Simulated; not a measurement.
# Sc2O4Cu2, r2SCAN +U: a self-consistent calculation at fixed positions

Program: an electronic-structure code (development build), plane waves with its own PAW datasets. The cell matches entry 1539824 of the Crystallography Open Database, at 0.991 times its volume per atom.

## Input

Lengths are in Å, energies in eV and positions fractional. Keys for the starting density, mixing and convergence are left out.

```yaml
crystal:
  lattice:
    - [1.60304983, 0.92551637, 5.67967708]
    - [-3.20609965, 1.85103274, 11.35935416]
    - [0.0, -1.85104271, 5.67967708]
  atoms:
    - { symbol: Sc, position: [0.5, 0.25, 0.5] }
    - { symbol: Sc, position: [0.5, 0.75, 0.5] }
    - { symbol: O, position: [0.1052, 0.0526, 0.1052] }
    - { symbol: O, position: [0.1052, 0.5526, 0.1052] }
    - { symbol: O, position: [0.8948, 0.4474, 0.8948] }
    - { symbol: O, position: [0.8948, 0.9474, 0.8948] }
    - { symbol: Cu, position: [0.0, 0.0, 0.0] }
    - { symbol: Cu, position: [0.0, 0.5, 0.0] }
kpoints:
  mp_grid: { grid: [7, 4, 7], shift: [0.5, 0.5, 0.5] }
magnetization:
  spin_polarized: false
scf:
  occupations: { method: fermi_dirac, width: 0.0109 }
hamiltonian:
  pseudopotentials: { kind: paw }
  xc: r2scan
  hubbard:
    projectors: all-electron-ortho-atomic
    sites: [{ species: Cu, l: d, u: 4.39, j: 0.7 }]
basis:
  ecutwfc: 500
```

## Result

- Free energy: -19827.2359 eV per cell, -2478.4045 eV per atom (its zero depends on the PAW datasets)
- Energy extrapolated to zero smearing: -19827.2359 eV per cell
- Valence electrons: 84
- k-points at the start of the run: 56
- Spin: not polarised

Electrons near each atom are the smooth valence density's integral over a sphere (radii in Å: Sc 1.40, O 0.95, Cu 1.40). The spheres may overlap, only waves up to 11 Å⁻¹ are summed, and the values aren't ionic charges.

| Atom | Electrons |
|---|---|
| Sc 1 | 9.89 |
| Sc 2 | 9.89 |
| O 3 | 5.82 |
| O 4 | 5.82 |
| O 5 | 5.82 |
| O 6 | 5.82 |
| Cu 7 | 19.25 |
| Cu 8 | 19.25 |

Eigenvalues of the Hubbard occupation matrices (for one spin):

- Cu 7 3d: 0.87 0.99 0.99 1.00 1.00
- Cu 8 3d: 0.87 0.99 0.99 1.00 1.00

Long-wave Fourier components of the smooth valence density, as its integral over the cell times exp(-iG·r), in electrons:

| h k l | d, Å | Re | Im |
|---|---|---|---|
| 1 2 1 | 5.680 | 7.88 | 0.00 |
| 2 4 2 | 2.840 | 28.7 | 0.00 |
| 0 2 0 | 2.740 | 29.8 | 0.00 |
| 1 0 0 | 2.740 | 29.8 | 0.00 |
| 0 0 1 | 2.740 | 29.8 | 0.00 |
| 1 0 1 | 2.640 | 42.6 | 0.00 |
| 0 2 1 | 2.640 | 42.6 | 0.00 |
| 1 2 0 | 2.640 | 42.6 | 0.00 |
| 1 4 1 | 2.326 | 22.4 | 0.00 |
| 1 2 2 | 2.326 | 22.4 | 0.00 |
| 2 2 1 | 2.326 | 22.4 | 0.00 |
| 2 2 2 | 2.152 | 1.90 | 0.00 |
| 1 4 2 | 2.152 | 1.90 | 0.00 |
| 2 4 1 | 2.152 | 1.90 | 0.00 |

This state isn't known to be the ground state.
